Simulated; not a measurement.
# NaF6Cr, PBE: a self-consistent calculation at fixed positions

Program: an electronic-structure code (development build), plane waves with its own PAW datasets. The cell is disordered. It was generated, and needn't be a real material.

## Input

Lengths are in Å, energies in eV and positions fractional. Keys for the starting density, mixing and convergence are left out.

```yaml
crystal:
  lattice:
    - [4.658369, -0.025018, 0.423056]
    - [1.439193, 4.818257, 0.254588]
    - [-0.28638, -0.216683, 4.583552]
  atoms:
    - { symbol: Na, position: [0.576218, 0.932602, 0.70299] }
    - { symbol: F, position: [0.782741, 0.182045, 0.178676] }
    - { symbol: F, position: [0.52416, 0.44403, 0.532533] }
    - { symbol: F, position: [0.147086, 0.69106, 0.563518] }
    - { symbol: F, position: [0.172388, 0.114802, 0.294025] }
    - { symbol: F, position: [0.781663, 0.546618, 0.27414] }
    - { symbol: F, position: [0.824087, 0.423331, 0.890022] }
    - { symbol: Cr, position: [0.280567, 0.514947, 0.061934] }
kpoints:
  mp_grid: { grid: [4, 4, 4], shift: [0.0, 0.5, 0.5] }
magnetization:
  spin_polarized: false
scf:
  occupations: { method: fermi_dirac }
  lower_state_search: "off"
hamiltonian:
  pseudopotentials: { kind: paw }
  xc: pbe
basis:
  ecutwfc: 420
```

## Result

- Free energy: -9699.6415 eV per cell, -1212.4552 eV per atom (its zero depends on the PAW datasets)
- Energy extrapolated to zero smearing: -9699.3988 eV per cell
- Valence electrons: 65
- k-points at the start of the run: 32
- Spin: not polarised

Electrons near each atom are the smooth valence density's integral over a sphere (radii in Å: Na 1.40, F 0.96, Cr 1.40). The spheres may overlap, only waves up to 11 Å⁻¹ are summed, and the values aren't ionic charges.

| Atom | Electrons |
|---|---|
| Na 1 | 8.13 |
| F 2 | 6.54 |
| F 3 | 6.55 |
| F 4 | 6.58 |
| F 5 | 6.53 |
| F 6 | 6.56 |
| F 7 | 6.56 |
| Cr 8 | 12.34 |

Long-wave Fourier components of the smooth valence density, as its integral over the cell times exp(-iG·r), in electrons:

| h k l | d, Å | Re | Im |
|---|---|---|---|
| 0 1 0 | 4.826 | -16.9 | -3.17 |
| 0 0 1 | 4.595 | 0.90 | -7.24 |
| 1 0 0 | 4.482 | -2.85 | 0.84 |
| 1 1 0 | 3.881 | 6.40 | 0.99 |
| 0 1 -1 | 3.364 | 2.09 | -10.2 |
| 0 1 1 | 3.293 | -15.8 | -2.87 |
| 1 0 1 | 3.263 | 1.19 | -7.39 |
| 1 0 -1 | 3.156 | 6.50 | 8.30 |
| 1 1 1 | 2.982 | -4.58 | -4.68 |
| 1 1 -1 | 2.948 | 3.76 | 7.23 |
| 1 -1 0 | 2.899 | -6.71 | 2.93 |
| 1 -1 1 | 2.491 | -6.44 | 1.16 |
| 1 2 0 | 2.433 | -17.0 | -10.2 |
| 1 -1 -1 | 2.414 | -1.23 | 18.1 |

This state isn't known to be the ground state.
